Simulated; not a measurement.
# Bi2Sb2O8, a composed functional: a self-consistent calculation at fixed positions

Program: an electronic-structure code (development build), plane waves with its own PAW datasets. The cell is a known structure type with other elements put in, at an estimated volume. It was generated, and needn't be a real material.

## Input

Lengths are in Å, energies in eV and positions fractional. Keys for the starting density, mixing and convergence are left out.

```yaml
crystal:
  lattice:
    - [5.065515, 0.0, 0.0]
    - [0.0, 7.355447, 0.0]
    - [-0.532279, 0.0, 4.868031]
  atoms:
    - { symbol: Bi, position: [0.14343, 0.25, 0.1675] }
    - { symbol: Bi, position: [0.85657, 0.75, 0.8325] }
    - { symbol: Sb, position: [0.3736, 0.75, 0.3042] }
    - { symbol: Sb, position: [0.6264, 0.25, 0.6958] }
    - { symbol: O, position: [0.678, 0.75, 0.23] }
    - { symbol: O, position: [0.322, 0.25, 0.77] }
    - { symbol: O, position: [0.599, 0.25, 0.368] }
    - { symbol: O, position: [0.401, 0.75, 0.632] }
    - { symbol: O, position: [0.208, 0.579, 0.174] }
    - { symbol: O, position: [0.792, 0.079, 0.826] }
    - { symbol: O, position: [0.792, 0.421, 0.826] }
    - { symbol: O, position: [0.208, 0.921, 0.174] }
kpoints:
  mp_grid: { grid: [4, 3, 4], shift: [0.5, 0.0, 0.0] }
magnetization:
  spin_polarized: false
scf:
  occupations: { method: fermi_dirac }
  lower_state_search: "off"
hamiltonian:
  pseudopotentials: { kind: paw }
  xc: { exchange: { b88: 0.31, rpbe: 0.69 }, correlation: lda }
basis:
  ecutwfc: 420
```

## Result

- Free energy: -42740.3009 eV per cell, -3561.6917 eV per atom (its zero depends on the PAW datasets)
- Energy extrapolated to zero smearing: -42740.3009 eV per cell
- Valence electrons: 108
- k-points at the start of the run: 16
- Spin: not polarised

Electrons near each atom are the smooth valence density's integral over a sphere (radii in Å: Bi 1.40, Sb 1.40, O 0.95). The spheres may overlap, only waves up to 11 Å⁻¹ are summed, and the values aren't ionic charges.

| Atom | Electrons |
|---|---|
| Bi 1 | 12.47 |
| Bi 2 | 12.47 |
| Sb 3 | 17.65 |
| Sb 4 | 17.65 |
| O 5 | 6.05 |
| O 6 | 6.05 |
| O 7 | 6.07 |
| O 8 | 6.07 |
| O 9 | 6.07 |
| O 10 | 6.07 |
| O 11 | 6.07 |
| O 12 | 6.07 |

Long-wave Fourier components of the smooth valence density, as the integral over the cell of the density times exp(-iG·r), in electrons:

| h k l | d, Å | Re | Im |
|---|---|---|---|
| 1 0 0 | 5.035 | -10.5 | 0.00 |
| 0 0 1 | 4.868 | 7.45 | 0.00 |
| 1 1 0 | 4.155 | 5.89 | 0.00 |
| 1 -1 0 | 4.155 | -5.89 | 0.00 |
| 0 1 1 | 4.059 | 14.2 | 0.00 |
| 0 1 -1 | 4.059 | -14.2 | 0.00 |
| 1 0 -1 | 3.707 | 48.3 | 0.00 |
| 0 2 0 | 3.678 | -47.8 | 0.00 |
| 1 0 1 | 3.324 | -11.3 | 0.00 |
| 1 1 -1 | 3.310 | 6.02 | 0.00 |
| 1 -1 -1 | 3.310 | -6.02 | 0.00 |
| 1 1 1 | 3.029 | -27.6 | 0.00 |
| 1 -1 1 | 3.029 | 27.6 | 0.00 |
| 1 2 0 | 2.970 | 16.6 | 0.00 |

This state isn't known to be the ground state.
